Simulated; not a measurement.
# Cl8Ca2Ti3, a composed functional: a self-consistent calculation at fixed positions

Program: an electronic-structure code (development build), plane waves with its own PAW datasets. The cell is a known structure type with other elements put in, at an estimated volume. It was generated, and needn't be a real material.

## Input

Lengths are in Å, energies in eV and positions fractional. Keys for the starting density, mixing and convergence are left out.

```yaml
crystal:
  lattice:
    - [3.71173365, 6.42891195, 0.0]
    - [-3.71173365, 6.42891195, 0.0]
    - [0.0, -4.2859413, 6.56506285]
  atoms:
    - { symbol: Cl, position: [0.10064, 0.57897, 0.78025] }
    - { symbol: Cl, position: [0.10064, 0.10064, 0.78025] }
    - { symbol: Cl, position: [0.57897, 0.10064, 0.78025] }
    - { symbol: Cl, position: [0.89936, 0.42103, 0.21975] }
    - { symbol: Cl, position: [0.42103, 0.89936, 0.21975] }
    - { symbol: Cl, position: [0.89936, 0.89936, 0.21975] }
    - { symbol: Ca, position: [0.15772, 0.15772, 0.47316] }
    - { symbol: Ca, position: [0.84228, 0.84228, 0.52684] }
    - { symbol: Cl, position: [0.40525, 0.40525, 0.21575] }
    - { symbol: Cl, position: [0.59475, 0.59475, 0.78425] }
    - { symbol: Ti, position: [0.5, 0.5, 0.0] }
    - { symbol: Ti, position: [0.0, 0.5, 0.0] }
    - { symbol: Ti, position: [0.5, 0.0, 0.0] }
kpoints:
  mp_grid: { grid: [3, 3, 3], shift: [0.0, 0.0, 0.5] }
magnetization:
  spin_polarized: false
scf:
  occupations: { method: fermi_dirac }
  lower_state_search: "off"
hamiltonian:
  pseudopotentials: { kind: paw }
  xc:
    exchange: { pbe: { weight: 1.0, kappa: 1.247, mu: 0.1442 } }
    correlation: pbesol
basis:
  ecutwfc: 420
```

## Result

- Free energy: -19602.3590 eV per cell, -1507.8738 eV per atom (its zero depends on the PAW datasets)
- Energy extrapolated to zero smearing: -19602.1288 eV per cell
- Valence electrons: 112
- k-points at the start of the run: 6
- Spin: not polarised

Electrons near each atom are the smooth valence density's integral over a sphere (radii in Å: Cl 1.28, Ca 1.40, Ti 1.40). The spheres may overlap, only waves up to 11 Å⁻¹ are summed, and the values aren't ionic charges.

| Atom | Electrons |
|---|---|
| Cl 1 | 6.28 |
| Cl 2 | 6.28 |
| Cl 3 | 6.28 |
| Cl 4 | 6.28 |
| Cl 5 | 6.28 |
| Cl 6 | 6.28 |
| Ca 7 | 8.40 |
| Ca 8 | 8.40 |
| Cl 9 | 6.26 |
| Cl 10 | 6.26 |
| Ti 11 | 10.83 |
| Ti 12 | 10.83 |
| Ti 13 | 10.83 |

Long-wave Fourier components of the smooth valence density, as its integral over the cell times exp(-iG·r), in electrons:

| h k l | d, Å | Re | Im |
|---|---|---|---|
| 0 0 1 | 6.565 | 24.7 | 0.00 |
| 0 1 0 | 6.112 | -2.55 | 0.00 |
| 1 0 0 | 6.112 | -2.55 | 0.00 |
| 1 1 -1 | 6.112 | -2.55 | 0.00 |
| 0 1 -1 | 5.383 | -18.3 | 0.00 |
| 1 0 -1 | 5.383 | -18.3 | 0.00 |
| 1 1 0 | 5.383 | -18.3 | 0.00 |
| 0 1 1 | 3.909 | -16.8 | 0.00 |
| 1 1 -2 | 3.909 | -16.8 | 0.00 |
| 1 0 1 | 3.909 | -16.8 | 0.00 |
| 1 2 -1 | 3.712 | 4.83 | 0.00 |
| 2 1 -1 | 3.712 | 4.83 | 0.00 |
| 1 -1 0 | 3.712 | 4.83 | 0.00 |
| 0 1 -2 | 3.359 | -4.57 | 0.00 |

This state isn't known to be the ground state.
